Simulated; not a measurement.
# Te2Pd2, a composed functional with spin-orbit coupling: a self-consistent calculation at fixed positions

Program: an electronic-structure code (development build), plane waves with its own PAW datasets. The cell is strained, with displaced atoms. It was generated, and needn't be a real material.

## Input

Lengths are in Å, energies in eV and positions fractional. Keys for the starting density, mixing and convergence are left out.

```yaml
crystal:
  lattice:
    - [4.013873, 0.015202, 0.052883]
    - [-1.993771, 3.456822, -0.069188]
    - [0.072565, -0.067731, 5.729974]
  atoms:
    - { symbol: Te, position: [0.326597, 0.664385, 0.246725] }
    - { symbol: Te, position: [0.669723, 0.324521, 0.733672] }
    - { symbol: Pd, position: [0.994254, 0.988317, 0.996976] }
    - { symbol: Pd, position: [0.007469, 0.997727, 0.495271] }
kpoints:
  mp_grid: { grid: [3, 3, 2], shift: [0, 0, 0] }
magnetization:
  noncollinear: true
  spin_orbit: true
scf:
  occupations: { method: fermi_dirac }
hamiltonian:
  pseudopotentials: { kind: paw_fr }
  xc:
    exchange: pbe
    correlation: pbe
    exx: [{ coeff: 0.254, omega: 0.898 }, { coeff: 0.094 }]
basis:
  ecutwfc: 420
```

## Result

The hybrid ran on the mesh above. Its free energy and density were then corrected to a 5×5×3 mesh, by adding the change that a PBE run showed between the two meshes.

- Free energy: -27912.9044 eV per cell, -6978.2261 eV per atom (its zero depends on the PAW datasets)
- Valence electrons: 68
- k-points at the start of the run: 10
- Spin: spinor wavefunctions, with every site's spin moment under 0.01 μB

Electrons near each atom are the smooth valence density's integral over a sphere (radii in Å: Te 1.40, Pd 1.40). The spheres may overlap, only waves up to 11 Å⁻¹ are summed, and the values aren't ionic charges.

| Atom | Electrons |
|---|---|
| Te 1 | 14.18 |
| Te 2 | 14.18 |
| Pd 3 | 17.49 |
| Pd 4 | 17.57 |

Long-wave Fourier components of the smooth valence density, as the integral over the cell of the density times exp(-iG·r), in electrons:

| h k l | d, Å | Re | Im |
|---|---|---|---|
| 0 0 1 | 5.727 | -1.09 | -0.24 |
| 1 0 0 | 3.485 | 15.9 | -0.26 |
| 0 1 0 | 3.464 | 15.7 | 0.78 |
| 1 -1 0 | 3.460 | 14.4 | -1.01 |
| 1 -1 1 | 3.008 | 16.1 | 0.77 |
| 0 1 -1 | 2.996 | -16.0 | 1.24 |
| 1 0 1 | 2.991 | -16.0 | -0.32 |
| 1 0 -1 | 2.963 | 16.6 | 0.26 |
| 0 1 1 | 2.932 | 16.3 | 2.13 |
| 1 -1 -1 | 2.917 | -14.8 | 1.66 |
| 0 0 2 | 2.864 | 4.75 | -1.10 |
| 1 -1 2 | 2.244 | 23.9 | 0.63 |
| 0 1 -2 | 2.234 | 24.9 | -0.75 |
| 1 0 2 | 2.224 | 24.5 | 1.73 |

This state isn't known to be the ground state.
